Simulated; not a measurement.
# H8N4Na4, PBE: a self-consistent calculation at fixed positions

Program: an electronic-structure code (development build), plane waves with its own PAW datasets. The cell matches entry 1527862 of the Crystallography Open Database, at 1.038 times its volume per atom.

## Input

Lengths are in Å, energies in eV and positions fractional. Keys for the starting density, mixing and convergence are left out.

```yaml
crystal:
  lattice:
    - [-4.530899, 0.0, 4.081303]
    - [4.530899, 0.0, 4.081303]
    - [0.0, 5.293896, 4.081303]
  atoms:
    - { symbol: H, position: [0.332, 0.412, 0.886] }
    - { symbol: H, position: [0.298, 0.218, 0.114] }
    - { symbol: H, position: [0.588, 0.668, 0.114] }
    - { symbol: H, position: [0.782, 0.702, 0.886] }
    - { symbol: H, position: [0.418, 0.838, 0.614] }
    - { symbol: H, position: [0.452, 0.032, 0.386] }
    - { symbol: H, position: [0.162, 0.582, 0.386] }
    - { symbol: H, position: [0.968, 0.548, 0.614] }
    - { symbol: "N", position: [0.2365, 0.2365, 0.0] }
    - { symbol: "N", position: [0.7635, 0.7635, 0.0] }
    - { symbol: "N", position: [0.5135, 0.0135, 0.5] }
    - { symbol: "N", position: [0.9865, 0.4865, 0.5] }
    - { symbol: Na, position: [0.8548, 0.8548, 0.2904] }
    - { symbol: Na, position: [0.1452, 0.1452, 0.7096] }
    - { symbol: Na, position: [0.8952, 0.3952, 0.2096] }
    - { symbol: Na, position: [0.6048, 0.1048, 0.7904] }
kpoints:
  mp_grid: { grid: [4, 4, 4], shift: [0.5, 0.5, 0.0] }
magnetization:
  spin_polarized: false
scf:
  occupations: { method: fermi_dirac }
  lower_state_search: "off"
hamiltonian:
  pseudopotentials: { kind: paw }
  xc: pbe
basis:
  ecutwfc: 420
```

## Result

- Free energy: -7612.9430 eV per cell, -475.8089 eV per atom (its zero depends on the PAW datasets)
- Energy extrapolated to zero smearing: -7612.9430 eV per cell
- Valence electrons: 64
- k-points at the start of the run: 15
- Spin: not polarised

Electrons near each atom are the smooth valence density's integral over a sphere (radii in Å: H 0.66, N 1.02, Na 1.40). The spheres may overlap, only waves up to 11 Å⁻¹ are summed, and the values aren't ionic charges.

| Atom | Electrons |
|---|---|
| H 1 | 1.11 |
| H 2 | 1.11 |
| H 3 | 1.11 |
| H 4 | 1.11 |
| H 5 | 1.11 |
| H 6 | 1.11 |
| H 7 | 1.11 |
| H 8 | 1.11 |
| N 9 | 5.38 |
| N 10 | 5.38 |
| N 11 | 5.38 |
| N 12 | 5.38 |
| Na 13 | 8.34 |
| Na 14 | 8.34 |
| Na 15 | 8.34 |
| Na 16 | 8.34 |

Long-wave Fourier components of the smooth valence density, as its integral over the cell times exp(-iG·r), in electrons:

| h k l | d, Å | Re | Im |
|---|---|---|---|
| 0 1 0 | 5.263 | 9.19 | -9.19 |
| 0 1 1 | 5.263 | 9.19 | 9.19 |
| 1 0 0 | 5.263 | 9.19 | 9.19 |
| 1 0 1 | 5.263 | 9.19 | -9.19 |
| 1 -1 1 | 3.442 | 12.4 | 0.00 |
| 1 -1 -1 | 3.442 | 12.4 | 0.00 |
| 1 1 0 | 3.232 | -24.7 | 0.00 |
| 1 1 2 | 3.232 | -24.7 | 0.00 |
| 0 1 2 | 3.050 | -11.8 | 11.8 |
| 0 1 -1 | 3.050 | -11.8 | -11.8 |
| 1 0 2 | 3.050 | -11.8 | -11.8 |
| 1 0 -1 | 3.050 | -11.8 | 11.8 |
| 0 2 1 | 3.032 | 9.81 | 0.00 |
| 2 0 1 | 3.032 | 9.81 | 0.00 |

This state isn't known to be the ground state.
